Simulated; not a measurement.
# Cu2S2Fe2O2, r2SCAN +U: a self-consistent calculation at fixed positions

Program: an electronic-structure code (development build), plane waves with its own PAW datasets. The cell matches entry 7129253 of the Crystallography Open Database, at 0.972 times its volume per atom.

## Input

Lengths are in Å, energies in eV and positions fractional. Keys for the starting density, mixing and convergence are left out.

```yaml
crystal:
  lattice:
    - [3.78635095, 0.0, 0.0]
    - [0.0, 3.78635095, 0.0]
    - [0.0, 0.0, 8.56458933]
  atoms:
    - { symbol: Cu, position: [0.75, 0.25, 0.5] }
    - { symbol: Cu, position: [0.25, 0.75, 0.5] }
    - { symbol: S, position: [0.25, 0.25, 0.3442] }
    - { symbol: S, position: [0.75, 0.75, 0.6558] }
    - { symbol: Fe, position: [0.25, 0.75, 0.0] }
    - { symbol: Fe, position: [0.75, 0.25, 0.0] }
    - { symbol: O, position: [0.25, 0.25, 0.9256] }
    - { symbol: O, position: [0.75, 0.75, 0.0744] }
kpoints:
  mp_grid: { grid: [5, 5, 2], shift: [0.0, 0.0, 0.5] }
magnetization:
  spin_polarized: true
scf:
  occupations: { method: fermi_dirac }
hamiltonian:
  pseudopotentials: { kind: paw }
  xc: r2scan
  hubbard:
    projectors: all-electron-ortho-atomic
    sites:
      - { species: Cu, l: d, u_eff: 6.32 }
      - { species: Fe, l: d, u_eff: 1.48 }
basis:
  ecutwfc: 500
```

## Result

- Free energy: -25179.9736 eV per cell, -3147.4967 eV per atom (its zero depends on the PAW datasets)
- Energy extrapolated to zero smearing: -25179.9162 eV per cell
- Valence electrons: 94
- k-points at the start of the run: 6
- Spin: collinear
- Total spin moment of the cell: about 9.0 μB

Electrons near each atom are the smooth valence density's integral over a sphere (radii in Å: Cu 1.40, S 1.32, Fe 1.40, O 0.95). The spheres may overlap, only waves up to 11 Å⁻¹ are summed, and the values aren't ionic charges. The spin moments are the program's own, from other spheres that don't overlap.

| Atom | Electrons | Spin moment, μB |
|---|---|---|
| Cu 1 | 18.91 | 0.05 |
| Cu 2 | 18.91 | 0.05 |
| S 3 | 5.34 | 0.10 |
| S 4 | 5.34 | 0.10 |
| Fe 5 | 15.62 | 3.61 |
| Fe 6 | 15.62 | 3.61 |
| O 7 | 5.75 | 0.35 |
| O 8 | 5.75 | 0.35 |

Long-wave Fourier components of the smooth valence density, as its integral over the cell times exp(-iG·r), in electrons:

| h k l | d, Å | Re | Im |
|---|---|---|---|
| 0 0 1 | 8.565 | -2.12 | 0.00 |
| 0 0 2 | 4.282 | 62.2 | 0.00 |
| 0 1 1 | 3.463 | -0.92 | 0.00 |
| 0 1 -1 | 3.463 | 0.92 | 0.00 |
| 1 0 1 | 3.463 | -0.92 | 0.00 |
| 1 0 -1 | 3.463 | 0.92 | 0.00 |
| 0 0 3 | 2.855 | -0.38 | 0.00 |
| 0 1 2 | 2.837 | 11.3 | 0.00 |
| 0 1 -2 | 2.837 | -11.3 | 0.00 |
| 1 0 2 | 2.837 | 11.3 | 0.00 |
| 1 0 -2 | 2.837 | -11.3 | 0.00 |
| 1 1 0 | 2.677 | 36.0 | 0.00 |
| 1 -1 0 | 2.677 | -36.0 | 0.00 |
| 1 1 1 | 2.555 | -11.7 | 0.00 |

This state isn't known to be the ground state.
